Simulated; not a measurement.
# SnCr3N, HSE06: a self-consistent calculation at fixed positions

Program: an electronic-structure code (development build), plane waves with its own PAW datasets. The cell is a known structure type with other elements put in, at an estimated volume. It was generated, and needn't be a real material.

## Input

Lengths are in Å, energies in eV and positions fractional. Keys for the starting density, mixing and convergence are left out.

```yaml
crystal:
  lattice:
    - [3.98418432, 0.0, 0.0]
    - [0.0, 3.98418432, 0.0]
    - [0.0, 0.0, 3.98418432]
  atoms:
    - { symbol: Sn, position: [0.0, 0.0, 0.0], spin: 0.0 }
    - { symbol: Cr, position: [0.0, 0.5, 0.5], spin: 3.0 }
    - { symbol: Cr, position: [0.5, 0.0, 0.5], spin: -3.0 }
    - { symbol: Cr, position: [0.5, 0.5, 0.0], spin: 3.0 }
    - { symbol: "N", position: [0.5, 0.5, 0.5], spin: 0.0 }
kpoints:
  mp_grid: { grid: [5, 5, 5], shift: [0, 0, 0] }
magnetization:
  spin_polarized: true
scf:
  occupations: { method: cold, width: 0.021 }
hamiltonian:
  pseudopotentials: { kind: paw }
  xc: hse06
basis:
  ecutwfc: 420
```

## Result

- Free energy: -16543.1150 eV per cell, -3308.6230 eV per atom (its zero depends on the PAW datasets)
- Energy extrapolated to zero smearing: -16543.1149 eV per cell
- Valence electrons: 61
- k-points at the start of the run: 18
- Spin: collinear
- Total spin moment of the cell: about 3.2 μB

Electrons near each atom are the smooth valence density's integral over a sphere (radii in Å: Sn 1.40, Cr 1.40, N 1.02). The spheres may overlap, only waves up to 11 Å⁻¹ are summed, and the values aren't ionic charges. The spin moments are the program's own, from other spheres that don't overlap.

| Atom | Electrons | Spin moment, μB |
|---|---|---|
| Sn 1 | 12.62 | -0.10 |
| Cr 2 | 13.79 | 2.73 |
| Cr 3 | 13.81 | -2.73 |
| Cr 4 | 13.79 | 2.73 |
| N 5 | 5.25 | -0.02 |

Long-wave Fourier components of the smooth valence density, as its integral over the cell times exp(-iG·r), in electrons:

| h k l | d, Å | Re | Im |
|---|---|---|---|
| 0 0 1 | 3.984 | -4.96 | 0.00 |
| 0 1 0 | 3.984 | -4.92 | 0.00 |
| 1 0 0 | 3.984 | -4.96 | 0.00 |
| 0 1 1 | 2.817 | 1.94 | 0.00 |
| 0 1 -1 | 2.817 | 1.94 | 0.00 |
| 1 0 1 | 2.817 | 1.94 | 0.00 |
| 1 0 -1 | 2.817 | 1.94 | 0.00 |
| 1 1 0 | 2.817 | 1.94 | 0.00 |
| 1 -1 0 | 2.817 | 1.94 | 0.00 |
| 1 1 1 | 2.300 | 26.5 | 0.00 |
| 1 1 -1 | 2.300 | 26.5 | 0.00 |
| 1 -1 1 | 2.300 | 26.5 | 0.00 |
| 1 -1 -1 | 2.300 | 26.5 | 0.00 |
| 0 0 2 | 1.992 | 27.2 | 0.00 |

This state isn't known to be the ground state. A hybrid can settle in a wrong state on a partly filled d or f shell, so these values are doubtful.
